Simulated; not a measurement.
# Cd4Mg12, r2SCAN: a self-consistent calculation at fixed positions

Program: an electronic-structure code (development build), plane waves with its own PAW datasets. The cell is a slab in vacuum. It was generated, and needn't be a real material.

## Input

Lengths are in Å, energies in eV and positions fractional. Keys for the starting density, mixing and convergence are left out.

```yaml
crystal:
  lattice:
    - [6.410784, 0.0, 0.0]
    - [-0.081905, -4.89442, 0.0]
    - [0.0, 0.0, 26.18985363]
  atoms:
    - { symbol: Cd, position: [0.982155, 0.229362, 0.43681729] }
    - { symbol: Cd, position: [0.461312, 0.210362, 0.63981747] }
    - { symbol: Cd, position: [0.462047, 0.754523, 0.36812391] }
    - { symbol: Cd, position: [0.973466, 0.701896, 0.5666901] }
    - { symbol: Mg, position: [0.476262, 0.258937, 0.43385384] }
    - { symbol: Mg, position: [0.953079, 0.242465, 0.64331637] }
    - { symbol: Mg, position: [0.720231, 0.727011, 0.47470493] }
    - { symbol: Mg, position: [0.192316, 0.705784, 0.67455648] }
    - { symbol: Mg, position: [0.249761, 0.221735, 0.32826038] }
    - { symbol: Mg, position: [0.724951, 0.244832, 0.53473014] }
    - { symbol: Mg, position: [0.994581, 0.760243, 0.36825276] }
    - { symbol: Mg, position: [0.464956, 0.76827, 0.57393093] }
    - { symbol: Mg, position: [0.768521, 0.249438, 0.32455317] }
    - { symbol: Mg, position: [0.21564, 0.189487, 0.53473168] }
    - { symbol: Mg, position: [0.252026, 0.735963, 0.46236736] }
    - { symbol: Mg, position: [0.707657, 0.756581, 0.67544683] }
kpoints:
  mp_grid: { grid: [3, 4, 1], shift: [0.5, 0.5, 0.0] }
magnetization:
  spin_polarized: false
scf:
  occupations: { method: fermi_dirac }
  lower_state_search: "off"
hamiltonian:
  pseudopotentials: { kind: paw }
  xc: r2scan
efield:
  axis: 3
  dipole_correction: true
basis:
  ecutwfc: 500
```

## Result

- Free energy: -56187.3187 eV per cell, -3511.7074 eV per atom (its zero depends on the PAW datasets)
- Energy extrapolated to zero smearing: -56187.2203 eV per cell
- Valence electrons: 200
- k-points at the start of the run: 6
- Spin: not polarised

Electrons near each atom are the smooth valence density's integral over a sphere (radii in Å: Cd 1.40, Mg 1.40). The spheres may overlap, only waves up to 11 Å⁻¹ are summed, and the values aren't ionic charges.

| Atom | Electrons |
|---|---|
| Cd 1 | 18.81 |
| Cd 2 | 18.77 |
| Cd 3 | 18.78 |
| Cd 4 | 18.81 |
| Mg 5 | 8.92 |
| Mg 6 | 8.85 |
| Mg 7 | 8.93 |
| Mg 8 | 8.80 |
| Mg 9 | 8.80 |
| Mg 10 | 8.93 |
| Mg 11 | 8.86 |
| Mg 12 | 8.92 |
| Mg 13 | 8.74 |
| Mg 14 | 8.91 |
| Mg 15 | 8.96 |
| Mg 16 | 8.80 |

Long-wave Fourier components of the smooth valence density, as its integral over the cell times exp(-iG·r), in electrons:

| h k l | d, Å | Re | Im |
|---|---|---|---|
| 0 0 1 | 26.190 | -150 | 2.45 |
| 0 0 2 | 13.095 | 43.8 | -1.27 |
| 0 0 3 | 8.730 | 36.9 | -2.84 |
| 0 0 4 | 6.548 | -45.3 | 5.51 |
| 1 0 0 | 6.410 | 1.22 | -3.87 |
| 1 0 1 | 6.226 | -7.46 | 1.98 |
| 1 0 -1 | 6.226 | -2.12 | 2.55 |
| 1 0 2 | 5.757 | 16.9 | 1.54 |
| 1 0 -2 | 5.757 | 8.52 | 2.09 |
| 0 0 5 | 5.238 | 6.03 | -3.50 |
| 1 0 3 | 5.167 | -22.1 | -4.61 |
| 1 0 -3 | 5.167 | -14.4 | -7.84 |
| 0 1 0 | 4.894 | 4.29 | 0.15 |
| 0 1 1 | 4.811 | -7.36 | -2.27 |

This state isn't known to be the ground state.
